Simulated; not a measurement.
# Bi8O12, r2SCAN: a self-consistent calculation at fixed positions

Program: an electronic-structure code (development build), plane waves with its own PAW datasets. The cell is a slab in vacuum. It was generated, and needn't be a real material.

## Input

Lengths are in Å, energies in eV and positions fractional. Keys for the starting density, mixing and convergence are left out.

```yaml
crystal:
  lattice:
    - [5.425932, 0.0, 0.0]
    - [0.108089, 7.595118, 0.0]
    - [0.0, 0.0, 21.51456522]
  atoms:
    - { symbol: Bi, position: [0.497254, 0.607915, 0.35705021] }
    - { symbol: Bi, position: [0.509689, 0.103537, 0.54276778] }
    - { symbol: Bi, position: [0.017835, 0.335415, 0.45842272] }
    - { symbol: Bi, position: [0.98452, 0.832395, 0.62720227] }
    - { symbol: Bi, position: [0.985275, 0.862959, 0.45510955] }
    - { symbol: Bi, position: [0.97145, 0.323582, 0.63900613] }
    - { symbol: Bi, position: [0.49012, 0.110381, 0.37080423] }
    - { symbol: Bi, position: [0.513041, 0.590123, 0.54710436] }
    - { symbol: O, position: [0.735558, 0.122672, 0.44092377] }
    - { symbol: O, position: [0.770072, 0.609383, 0.64294979] }
    - { symbol: O, position: [0.718587, 0.406641, 0.36403064] }
    - { symbol: O, position: [0.747041, 0.852187, 0.53770227] }
    - { symbol: O, position: [0.254702, 0.856474, 0.36705477] }
    - { symbol: O, position: [0.233427, 0.354405, 0.53837972] }
    - { symbol: O, position: [0.255693, 0.09221, 0.45297603] }
    - { symbol: O, position: [0.20052, 0.577227, 0.62004841] }
    - { symbol: O, position: [0.260598, 0.613068, 0.45298868] }
    - { symbol: O, position: [0.237032, 0.089078, 0.62708756] }
    - { symbol: O, position: [0.720282, 0.602895, 0.45643554] }
    - { symbol: O, position: [0.73936, 0.109208, 0.62647153] }
kpoints:
  mp_grid: { grid: [4, 3, 1], shift: [0.0, 0.5, 0.0] }
magnetization:
  spin_polarized: false
scf:
  occupations: { method: fermi_dirac }
hamiltonian:
  pseudopotentials: { kind: paw }
  xc: r2scan
basis:
  ecutwfc: 500
```

## Result

- Free energy: -106092.2902 eV per cell, -5304.6145 eV per atom (its zero depends on the PAW datasets)
- Energy extrapolated to zero smearing: -106092.1766 eV per cell
- Valence electrons: 192
- k-points at the start of the run: 7
- Spin: not polarised

Electrons near each atom are the smooth valence density's integral over a sphere (radii in Å: Bi 1.40, O 0.95). The spheres may overlap, only waves up to 11 Å⁻¹ are summed, and the values aren't ionic charges.

| Atom | Electrons |
|---|---|
| Bi 1 | 12.83 |
| Bi 2 | 12.71 |
| Bi 3 | 12.75 |
| Bi 4 | 12.70 |
| Bi 5 | 12.68 |
| Bi 6 | 12.65 |
| Bi 7 | 12.81 |
| Bi 8 | 12.62 |
| O 9 | 5.77 |
| O 10 | 5.62 |
| O 11 | 5.68 |
| O 12 | 5.71 |
| O 13 | 5.60 |
| O 14 | 5.70 |
| O 15 | 5.75 |
| O 16 | 5.59 |
| O 17 | 5.58 |
| O 18 | 5.58 |
| O 19 | 5.61 |
| O 20 | 5.69 |

Long-wave Fourier components of the smooth valence density, as its integral over the cell times exp(-iG·r), in electrons:

| h k l | d, Å | Re | Im |
|---|---|---|---|
| 0 0 1 | 21.515 | -155 | 3.95 |
| 0 0 2 | 10.757 | 68.1 | -4.18 |
| 0 1 0 | 7.595 | 0.04 | -1.56 |
| 0 0 3 | 7.171 | 12.0 | -0.89 |
| 0 1 1 | 7.162 | 0.32 | 1.72 |
| 0 1 -1 | 7.162 | -3.27 | 1.70 |
| 0 1 2 | 6.205 | 2.77 | -0.96 |
| 0 1 -2 | 6.205 | 4.70 | -2.79 |
| 1 0 0 | 5.425 | -0.82 | 3.74 |
| 0 0 4 | 5.379 | -43.1 | 9.47 |
| 1 0 1 | 5.261 | -3.51 | 23.0 |
| 1 0 -1 | 5.261 | 4.50 | -27.2 |
| 0 1 3 | 5.214 | -5.26 | -1.08 |
| 0 1 -3 | 5.214 | -0.95 | 4.20 |

This state isn't known to be the ground state.
